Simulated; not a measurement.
# SrFeO2, PBE +U: a self-consistent calculation at fixed positions

Program: an electronic-structure code (development build), plane waves with its own PAW datasets. The cell is strained, with displaced atoms. It was generated, and needn't be a real material.

## Input

Lengths are in Å, energies in eV and positions fractional. Keys for the starting density, mixing and convergence are left out.

```yaml
crystal:
  lattice:
    - [3.938383, 0.051896, 0.078042]
    - [0.051896, 3.898079, 0.108902]
    - [0.067947, 0.094815, 3.487734]
  atoms:
    - { symbol: Sr, position: [0.543696, 0.481266, 0.543043] }
    - { symbol: Fe, position: [0.97803, 0.980748, 0.016709] }
    - { symbol: O, position: [0.4655, 0.016812, 0.057717] }
    - { symbol: O, position: [0.008358, 0.481302, 0.001346] }
kpoints:
  mp_grid: { grid: [5, 5, 5], shift: [0.5, 0.0, 0.0] }
magnetization:
  spin_polarized: true
scf:
  occupations: { method: methfessel_paxton, width: 0.2615 }
hamiltonian:
  pseudopotentials: { kind: paw }
  xc: pbe
  hubbard:
    projectors: all-electron-ortho-atomic
    sites: [{ species: Fe, l: d, u: 3.43, j: 0.6 }]
basis:
  ecutwfc: 420
```

## Result

- Free energy: -9160.6993 eV per cell, -2290.1748 eV per atom (its zero depends on the PAW datasets)
- Energy extrapolated to zero smearing: -9160.7008 eV per cell
- Valence electrons: 38
- k-points at the start of the run: 63
- Spin: collinear
- Total spin moment of the cell: about 3.9 μB

Electrons near each atom are the smooth valence density's integral over a sphere (radii in Å: Sr 1.40, Fe 1.40, O 0.95). The spheres may overlap, only waves up to 11 Å⁻¹ are summed, and the values aren't ionic charges. The spin moments are the program's own, from other spheres that don't overlap.

| Atom | Electrons | Spin moment, μB |
|---|---|---|
| Sr 1 | 8.18 | 0.00 |
| Fe 2 | 15.91 | 3.17 |
| O 3 | 5.71 | 0.14 |
| O 4 | 5.73 | 0.14 |

Eigenvalues of the Hubbard occupation matrices (spin up; spin down):

- Fe 2 3d: 0.94 0.97 1.00 1.00 1.00; 0.06 0.06 0.16 0.23 0.87

Long-wave Fourier components of the smooth valence density, as its integral over the cell times exp(-iG·r), in electrons:

| h k l | d, Å | Re | Im |
|---|---|---|---|
| 1 0 0 | 3.935 | 6.87 | 2.04 |
| 0 1 0 | 3.893 | 6.61 | -0.32 |
| 0 0 1 | 3.482 | 16.3 | -1.60 |
| 1 1 0 | 2.803 | 6.14 | 1.36 |
| 1 -1 0 | 2.734 | 6.36 | -2.04 |
| 0 1 1 | 2.668 | 14.0 | -2.78 |
| 1 0 1 | 2.659 | 13.9 | -1.33 |
| 1 0 -1 | 2.560 | 14.3 | 0.07 |
| 0 1 -1 | 2.528 | 13.2 | 4.18 |
| 1 1 1 | 2.257 | -0.49 | 3.38 |
| 1 -1 -1 | 2.162 | 0.27 | -0.14 |
| 1 -1 1 | 2.138 | 0.18 | 1.60 |
| 1 1 -1 | 2.116 | -0.54 | 1.13 |
| 2 0 0 | 1.968 | 15.6 | 2.09 |

This state isn't known to be the ground state.
